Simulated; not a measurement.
# KTeAg4CuS2, a composed functional: a self-consistent calculation at fixed positions

Program: an electronic-structure code (development build), plane waves with its own PAW datasets. The cell is a crystal's, with a point defect. It was generated, and needn't be a real material.

## Input

Lengths are in Å, energies in eV and positions fractional. Keys for the starting density, mixing and convergence are left out.

```yaml
crystal:
  lattice:
    - [4.300655, -0.025754, 0.02826]
    - [-0.025754, 4.334503, 0.039461]
    - [0.073654, 0.102846, 10.917686]
  atoms:
    - { symbol: K, position: [0.530369, 0.498396, 0.499587] }
    - { symbol: Te, position: [0.497875, 0.534872, 0.011118] }
    - { symbol: Ag, position: [0.005729, 0.011432, 0.992822] }
    - { symbol: Ag, position: [0.023228, 0.512773, 0.193999] }
    - { symbol: Ag, position: [0.493961, 0.984414, 0.185458] }
    - { symbol: Cu, position: [0.005572, 0.514423, 0.808689] }
    - { symbol: Ag, position: [0.511313, 0.008517, 0.7981] }
    - { symbol: S, position: [0.975402, 0.985409, 0.313914] }
    - { symbol: S, position: [0.988094, 0.991844, 0.689748] }
kpoints:
  mp_grid: { grid: [4, 4, 2], shift: [0.5, 0.5, 0.5] }
magnetization:
  spin_polarized: false
scf:
  occupations: { method: fermi_dirac }
  lower_state_search: "off"
hamiltonian:
  pseudopotentials: { kind: paw }
  xc:
    exchange: { pbe: { weight: 1.0, kappa: 0.495, mu: 0.2034 } }
    correlation: pbesol
basis:
  ecutwfc: 420
```

## Result

- Free energy: -47232.5376 eV per cell, -5248.0597 eV per atom (its zero depends on the PAW datasets)
- Energy extrapolated to zero smearing: -47232.5368 eV per cell
- Valence electrons: 132
- k-points at the start of the run: 16
- Spin: not polarised

Electrons near each atom are the smooth valence density's integral over a sphere (radii in Å: K 1.40, Te 1.40, Ag 1.40, Cu 1.40, S 1.32). The spheres may overlap, only waves up to 11 Å⁻¹ are summed, and the values aren't ionic charges.

| Atom | Electrons |
|---|---|
| K 1 | 7.78 |
| Te 2 | 14.12 |
| Ag 3 | 17.98 |
| Ag 4 | 18.13 |
| Ag 5 | 18.12 |
| Cu 6 | 18.26 |
| Ag 7 | 18.10 |
| S 8 | 5.30 |
| S 9 | 5.31 |

Long-wave Fourier components of the smooth valence density, as its integral over the cell times exp(-iG·r), in electrons:

| h k l | d, Å | Re | Im |
|---|---|---|---|
| 0 0 1 | 10.916 | 46.5 | 0.52 |
| 0 0 2 | 5.458 | -20.4 | -1.79 |
| 0 1 0 | 4.334 | 4.26 | 5.46 |
| 1 0 0 | 4.300 | 6.17 | -0.84 |
| 0 1 1 | 4.054 | 8.45 | 3.59 |
| 1 0 1 | 4.019 | 4.36 | -0.83 |
| 0 1 -1 | 4.002 | 3.97 | 1.58 |
| 1 0 -1 | 3.983 | 9.85 | -5.35 |
| 0 0 3 | 3.639 | -25.6 | -4.49 |
| 0 1 2 | 3.425 | -3.94 | -2.13 |
| 1 0 2 | 3.400 | -9.55 | 7.83 |
| 0 1 -2 | 3.364 | -6.66 | -0.47 |
| 1 0 -2 | 3.356 | -5.37 | -5.01 |
| 1 -1 0 | 3.071 | -20.5 | 2.90 |

This state isn't known to be the ground state.
